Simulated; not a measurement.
# O4Ni2Ir2, BLYP +U: a self-consistent calculation at fixed positions

Program: an electronic-structure code (development build), plane waves with its own PAW datasets. The cell is a known structure type with other elements put in, then strained and with its atoms displaced. It was generated, and needn't be a real material.

## Input

Lengths are in Å, energies in eV and positions fractional. Keys for the starting density, mixing and convergence are left out.

```yaml
crystal:
  lattice:
    - [5.401261, -0.013476, -0.004725]
    - [-0.006447, 2.570415, -0.006912]
    - [-1.743707, -0.009889, 5.340287]
  atoms:
    - { symbol: O, position: [0.281386, 0.453954, 0.349775] }
    - { symbol: O, position: [0.699735, 0.019904, 0.137255] }
    - { symbol: O, position: [0.718628, 0.528355, 0.636869] }
    - { symbol: O, position: [0.30992, 0.003464, 0.851142] }
    - { symbol: Ni, position: [0.519514, 0.047202, 0.494836] }
    - { symbol: Ni, position: [0.517929, 0.518071, 0.986765] }
    - { symbol: Ir, position: [0.98512, 0.979238, 0.00615] }
    - { symbol: Ir, position: [0.991135, 0.450835, 0.502597] }
kpoints:
  mp_grid: { grid: [4, 7, 4], shift: [0.0, 0.5, 0.0] }
magnetization:
  spin_polarized: true
scf:
  occupations: { method: fermi_dirac }
hamiltonian:
  pseudopotentials: { kind: paw }
  xc: blyp
  hubbard:
    projectors: all-electron-ortho-atomic
    sites:
      - { species: Ir, l: d, u_eff: 0.65 }
      - { species: Ni, l: d, u_eff: 3.31 }
    double_counting: amf
basis:
  ecutwfc: 420
```

## Result

- Free energy: -37883.7596 eV per cell, -4735.4700 eV per atom (its zero depends on the PAW datasets)
- Energy extrapolated to zero smearing: -37883.6441 eV per cell
- Valence electrons: 94
- k-points at the start of the run: 58
- Spin: collinear, with every site's spin moment under 0.01 μB

Electrons near each atom are the smooth valence density's integral over a sphere (radii in Å: O 0.95, Ni 1.38, Ir 1.40). The spheres may overlap, only waves up to 11 Å⁻¹ are summed, and the values aren't ionic charges.

| Atom | Electrons |
|---|---|
| O 1 | 5.87 |
| O 2 | 6.06 |
| O 3 | 6.05 |
| O 4 | 5.89 |
| Ni 5 | 19.93 |
| Ni 6 | 20.49 |
| Ir 7 | 16.20 |
| Ir 8 | 16.40 |

Long-wave Fourier components of the smooth valence density, as its integral over the cell times exp(-iG·r), in electrons:

| h k l | d, Å | Re | Im |
|---|---|---|---|
| 0 0 1 | 5.339 | -0.01 | 0.47 |
| 1 0 0 | 5.133 | -10.0 | 5.90 |
| 1 0 -1 | 4.458 | -0.57 | 1.67 |
| 1 0 1 | 3.232 | -1.16 | -0.92 |
| 1 0 -2 | 2.743 | -21.4 | 9.66 |
| 0 0 2 | 2.669 | 39.1 | 1.69 |
| 2 0 -1 | 2.659 | 2.07 | 0.38 |
| 0 1 0 | 2.570 | 0.05 | -4.72 |
| 2 0 0 | 2.567 | 27.6 | -2.91 |
| 0 1 -1 | 2.321 | 1.66 | 9.20 |
| 0 1 1 | 2.311 | -1.78 | 6.31 |
| 1 -1 0 | 2.304 | 0.59 | -0.79 |
| 1 1 0 | 2.292 | -1.29 | 1.39 |
| 2 0 -2 | 2.229 | 44.4 | -5.98 |

This state isn't known to be the ground state.
